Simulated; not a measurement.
# As2Mn2O7, RPBE: a self-consistent calculation at fixed positions

Program: an electronic-structure code (development build), plane waves with its own PAW datasets. The cell is a slab in vacuum. It was generated, and needn't be a real material.

## Input

Lengths are in Å, energies in eV and positions fractional. Keys for the starting density, mixing and convergence are left out.

```yaml
crystal:
  lattice:
    - [5.717915, 0.0, 0.0]
    - [0.676971, 4.816453, 0.0]
    - [0.0, 0.0, 13.899702]
  atoms:
    - { symbol: As, position: [0.530867, 0.529991, 0.350382], spin: 0.0 }
    - { symbol: As, position: [0.1296, 0.657011, 0.154185], spin: 0.0 }
    - { symbol: Mn, position: [0.07561, 0.107519, 0.321014], spin: 4.5 }
    - { symbol: Mn, position: [0.577305, 0.104365, 0.17803], spin: -4.5 }
    - { symbol: O, position: [0.422278, 0.815313, 0.292326], spin: 0.0 }
    - { symbol: O, position: [0.238737, 0.372106, 0.21531], spin: 0.0 }
    - { symbol: O, position: [0.941098, 0.507835, 0.061623], spin: 0.0 }
    - { symbol: O, position: [0.745046, 0.30461, 0.289913], spin: 0.0 }
    - { symbol: O, position: [0.326212, 0.82492, 0.085487], spin: 0.0 }
    - { symbol: O, position: [0.932504, 0.88542, 0.209586], spin: 0.0 }
    - { symbol: O, position: [0.576122, 0.219863, 0.028472], spin: 0.0 }
kpoints:
  mp_grid: { grid: [3, 4, 1], shift: [0.5, 0.5, 0.0] }
magnetization:
  spin_polarized: true
scf:
  occupations: { method: fermi_dirac, width: 0.0191 }
hamiltonian:
  pseudopotentials: { kind: paw }
  xc: rpbe
basis:
  ecutwfc: 420
```

## Result

- Free energy: -21504.8140 eV per cell, -1954.9831 eV per atom (its zero depends on the PAW datasets)
- Energy extrapolated to zero smearing: -21504.8116 eV per cell
- Valence electrons: 102
- k-points at the start of the run: 6
- Spin: collinear
- Total spin moment of the cell: about 2.0 μB

Electrons near each atom are the smooth valence density's integral over a sphere (radii in Å: As 1.40, Mn 1.40, O 0.95). The spheres may overlap, only waves up to 11 Å⁻¹ are summed, and the values aren't ionic charges. The spin moments are the program's own, from other spheres that don't overlap.

| Atom | Electrons | Spin moment, μB |
|---|---|---|
| As 1 | 15.18 | -0.02 |
| As 2 | 16.26 | -0.01 |
| Mn 3 | 13.93 | 3.88 |
| Mn 4 | 13.86 | -3.99 |
| O 5 | 5.79 | -0.03 |
| O 6 | 5.80 | 0.02 |
| O 7 | 5.41 | 0.49 |
| O 8 | 5.76 | 0.00 |
| O 9 | 5.57 | 0.09 |
| O 10 | 5.83 | 0.05 |
| O 11 | 5.16 | 1.28 |

Long-wave Fourier components of the smooth valence density, as its integral over the cell times exp(-iG·r), in electrons:

| h k l | d, Å | Re | Im |
|---|---|---|---|
| 0 0 1 | 13.900 | 16.3 | -79.3 |
| 0 0 2 | 6.950 | -33.9 | -10.3 |
| 1 0 0 | 5.662 | -5.74 | -7.47 |
| 1 0 1 | 5.244 | -4.08 | -0.10 |
| 1 0 -1 | 5.244 | 10.2 | -5.43 |
| 0 1 0 | 4.816 | -0.56 | -3.53 |
| 0 0 3 | 4.633 | 6.84 | 1.79 |
| 0 1 1 | 4.551 | -0.81 | 1.33 |
| 0 1 -1 | 4.551 | 4.18 | 6.09 |
| 1 0 2 | 4.390 | -7.84 | -2.58 |
| 1 0 -2 | 4.390 | 3.93 | 10.8 |
| 0 1 2 | 3.959 | 1.42 | -0.77 |
| 0 1 -2 | 3.959 | -17.4 | 7.48 |
| 1 1 0 | 3.950 | 16.2 | 6.88 |

This state isn't known to be the ground state.
